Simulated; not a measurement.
# La2Ge4Pb4, PBE0: a self-consistent calculation at fixed positions

Program: an electronic-structure code (development build), plane waves with its own PAW datasets. The cell is a known structure type with other elements put in, at an estimated volume. It was generated, and needn't be a real material.

## Input

Lengths are in Å, energies in eV and positions fractional. Keys for the starting density, mixing and convergence are left out.

```yaml
crystal:
  lattice:
    - [7.070796, 0.0, 0.0]
    - [0.0, 7.070796, 0.0]
    - [0.0, 0.0, 5.181629]
  atoms:
    - { symbol: La, position: [0.0, 0.0, 0.0] }
    - { symbol: La, position: [0.5, 0.5, 0.0] }
    - { symbol: Ge, position: [0.3613, 0.8613, 0.5] }
    - { symbol: Ge, position: [0.1387, 0.3613, 0.5] }
    - { symbol: Ge, position: [0.6387, 0.1387, 0.5] }
    - { symbol: Ge, position: [0.8613, 0.6387, 0.5] }
    - { symbol: Pb, position: [0.1601, 0.6601, 0.5] }
    - { symbol: Pb, position: [0.3399, 0.1601, 0.5] }
    - { symbol: Pb, position: [0.8399, 0.3399, 0.5] }
    - { symbol: Pb, position: [0.6601, 0.8399, 0.5] }
kpoints:
  mp_grid: { grid: [2, 2, 2], shift: [0, 0, 0] }
magnetization:
  spin_polarized: false
scf:
  occupations: { method: cold, width: 0.1913 }
hamiltonian:
  pseudopotentials: { kind: paw }
  xc: pbe0
basis:
  ecutwfc: 420
```

## Result

The hybrid ran on the mesh above. Its free energy and density were then corrected to a 3×3×4 mesh, by adding the change that a PBE run showed between the two meshes.

- Free energy: -77281.1226 eV per cell, -7728.1123 eV per atom (its zero depends on the PAW datasets)
- Valence electrons: 134
- k-points at the start of the run: 6
- Spin: not polarised

Electrons near each atom are the smooth valence density's integral over a sphere (radii in Å: La 1.40, Ge 1.40, Pb 1.40). The spheres may overlap, only waves up to 11 Å⁻¹ are summed, and the values aren't ionic charges.

| Atom | Electrons |
|---|---|
| La 1 | 8.10 |
| La 2 | 8.10 |
| Ge 3 | 14.85 |
| Ge 4 | 14.85 |
| Ge 5 | 14.85 |
| Ge 6 | 14.85 |
| Pb 7 | 13.39 |
| Pb 8 | 13.39 |
| Pb 9 | 13.39 |
| Pb 10 | 13.39 |

Long-wave Fourier components of the smooth valence density, as its integral over the cell times exp(-iG·r), in electrons:

| h k l | d, Å | Re | Im |
|---|---|---|---|
| 0 0 1 | 5.182 | -77.9 | 0.00 |
| 1 1 0 | 5.000 | -18.2 | 0.00 |
| 1 -1 0 | 5.000 | -18.2 | 0.00 |
| 1 1 1 | 3.598 | 37.9 | 0.00 |
| 1 1 -1 | 3.598 | 37.9 | 0.00 |
| 1 -1 1 | 3.598 | 37.9 | 0.00 |
| 1 -1 -1 | 3.598 | 37.9 | 0.00 |
| 0 2 0 | 3.535 | -12.2 | 0.00 |
| 2 0 0 | 3.535 | -12.2 | 0.00 |
| 1 2 0 | 3.162 | 6.13 | 0.00 |
| 1 -2 0 | 3.162 | -6.13 | 0.00 |
| 2 1 0 | 3.162 | -6.13 | 0.00 |
| 2 -1 0 | 3.162 | 6.13 | 0.00 |
| 0 2 1 | 2.920 | 26.5 | 0.00 |

This state isn't known to be the ground state.
